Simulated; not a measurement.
# CuCd2P2O8, PBE: a self-consistent calculation at fixed positions

Program: an electronic-structure code (development build), plane waves with its own PAW datasets. The cell is a slab in vacuum. It was generated, and needn't be a real material.

## Input

Lengths are in Å, energies in eV and positions fractional. Keys for the starting density, mixing and convergence are left out.

```yaml
crystal:
  lattice:
    - [5.081011, 0.0, 0.0]
    - [0.366783, -6.669798, 0.0]
    - [0.0, 0.0, 17.173209]
  atoms:
    - { symbol: Cu, position: [0.039776, 0.024878, 0.019792], spin: 1.0 }
    - { symbol: Cd, position: [0.415061, 0.421026, 0.115441] }
    - { symbol: Cd, position: [0.040073, 0.844273, 0.244218] }
    - { symbol: P, position: [0.536797, 0.857981, 0.117947] }
    - { symbol: P, position: [0.971459, 0.326984, 0.226979] }
    - { symbol: O, position: [0.010016, 0.436965, 0.140418] }
    - { symbol: O, position: [0.492782, 0.827361, 0.211078] }
    - { symbol: O, position: [0.615323, 0.2838, 0.229282] }
    - { symbol: O, position: [0.883716, 0.924758, 0.116675] }
    - { symbol: O, position: [0.350104, 0.041187, 0.091244] }
    - { symbol: O, position: [0.067943, 0.15744, 0.256923] }
    - { symbol: O, position: [0.447411, 0.71007, 0.064321] }
    - { symbol: O, position: [0.996879, 0.533157, 0.283514] }
kpoints:
  mp_grid: { grid: [4, 3, 1], shift: [0.5, 0.0, 0.0] }
magnetization:
  spin_polarized: true
scf:
  occupations: { method: fermi_dirac }
hamiltonian:
  pseudopotentials: { kind: paw }
  xc: pbe
basis:
  ecutwfc: 420
```

## Result

- Free energy: -29178.3103 eV per cell, -2244.4854 eV per atom (its zero depends on the PAW datasets)
- Energy extrapolated to zero smearing: -29178.2373 eV per cell
- Valence electrons: 117
- k-points at the start of the run: 6
- Spin: collinear
- Total spin moment of the cell: about 0.9 μB

Electrons near each atom are the smooth valence density's integral over a sphere (radii in Å: Cu 1.40, Cd 1.40, P 1.39, O 0.95). The spheres may overlap, only waves up to 11 Å⁻¹ are summed, and the values aren't ionic charges. The spin moments are the program's own, from other spheres that don't overlap.

| Atom | Electrons | Spin moment, μB |
|---|---|---|
| Cu 1 | 18.25 | 0.17 |
| Cd 2 | 18.66 | 0.00 |
| Cd 3 | 18.56 | 0.00 |
| P 4 | 8.63 | 0.00 |
| P 5 | 8.72 | 0.00 |
| O 6 | 5.72 | 0.00 |
| O 7 | 5.71 | 0.02 |
| O 8 | 5.47 | 0.39 |
| O 9 | 5.60 | 0.04 |
| O 10 | 5.82 | 0.04 |
| O 11 | 6.13 | 0.01 |
| O 12 | 5.96 | 0.00 |
| O 13 | 5.64 | 0.13 |

Long-wave Fourier components of the smooth valence density, as the integral over the cell of the density times exp(-iG·r), in electrons:

| h k l | d, Å | Re | Im |
|---|---|---|---|
| 0 0 1 | 17.173 | 57.6 | -80.8 |
| 0 0 2 | 8.587 | -18.6 | -52.5 |
| 0 1 0 | 6.670 | 15.1 | 3.62 |
| 0 1 1 | 6.217 | 17.2 | -4.21 |
| 0 1 -1 | 6.217 | 7.97 | 0.42 |
| 0 0 3 | 5.724 | -8.25 | -1.72 |
| 0 1 2 | 5.267 | 8.07 | -4.71 |
| 0 1 -2 | 5.267 | 12.3 | -7.99 |
| 1 0 0 | 5.073 | 20.2 | -17.4 |
| 1 0 1 | 4.865 | -8.98 | -26.1 |
| 1 0 -1 | 4.865 | 9.10 | 1.22 |
| 1 0 2 | 4.368 | -20.8 | 8.98 |
| 1 0 -2 | 4.368 | -1.33 | -18.8 |
| 0 1 3 | 4.344 | 10.4 | 7.89 |

This state isn't known to be the ground state.
